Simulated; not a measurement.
# O2HgBa2, LDA with spin-orbit coupling: a self-consistent calculation at fixed positions

Program: an electronic-structure code (development build), plane waves with its own PAW datasets. The cell is a known structure type with other elements put in, then strained and with its atoms displaced. It was generated, and needn't be a real material.

## Input

Lengths are in Å, energies in eV and positions fractional. Keys for the starting density, mixing and convergence are left out.

```yaml
crystal:
  lattice:
    - [-0.015824, 4.157763, 0.025614]
    - [4.17569, -0.015824, -0.000661]
    - [2.081036, 2.028251, -7.019657]
  atoms:
    - { symbol: O, position: [0.121338, 0.144311, 0.729746] }
    - { symbol: O, position: [0.85559, 0.891682, 0.260302] }
    - { symbol: Hg, position: [0.017965, 0.00864, 0.992556] }
    - { symbol: Ba, position: [0.356393, 0.35023, 0.307958] }
    - { symbol: Ba, position: [0.665077, 0.651346, 0.679318] }
kpoints:
  mp_grid: { grid: [5, 5, 3], shift: [0.0, 0.5, 0.5] }
magnetization:
  noncollinear: true
  spin_orbit: true
scf:
  occupations: { method: fermi_dirac }
hamiltonian:
  pseudopotentials: { kind: paw_fr }
  xc: lda
basis:
  ecutwfc: 420
```

## Result

- Free energy: -26241.8656 eV per cell, -5248.3731 eV per atom (its zero depends on the PAW datasets)
- Energy extrapolated to zero smearing: -26241.8241 eV per cell
- Valence electrons: 52
- k-points at the start of the run: 38
- Spin: spinor wavefunctions, with every site's spin moment under 0.01 μB

Electrons near each atom are the smooth valence density's integral over a sphere (radii in Å: O 0.95, Hg 1.40, Ba 1.40). The spheres may overlap, only waves up to 11 Å⁻¹ are summed, and the values aren't ionic charges.

| Atom | Electrons |
|---|---|
| O 1 | 5.65 |
| O 2 | 5.62 |
| Hg 3 | 19.22 |
| Ba 4 | 7.36 |
| Ba 5 | 7.36 |

Long-wave Fourier components of the smooth valence density, as its integral over the cell times exp(-iG·r), in electrons:

| h k l | d, Å | Re | Im |
|---|---|---|---|
| 0 0 1 | 7.032 | 10.9 | 0.56 |
| 0 1 1 | 4.003 | 16.3 | -0.84 |
| 0 1 0 | 4.003 | 16.1 | -1.60 |
| 1 0 0 | 4.000 | 15.9 | -0.80 |
| 1 0 1 | 3.974 | 16.3 | -0.14 |
| 0 0 2 | 3.516 | -1.67 | 0.22 |
| 1 0 -1 | 3.130 | 12.4 | -3.15 |
| 0 1 2 | 3.118 | 12.4 | 1.44 |
| 0 1 -1 | 3.118 | 12.7 | -0.56 |
| 1 0 2 | 3.092 | 12.5 | -1.18 |
| 1 -1 0 | 2.957 | 27.5 | 0.52 |
| 1 1 1 | 2.935 | 27.4 | -1.75 |
| 1 -1 -1 | 2.735 | 7.73 | -1.13 |
| 1 -1 1 | 2.717 | 8.67 | -0.19 |

This state isn't known to be the ground state.
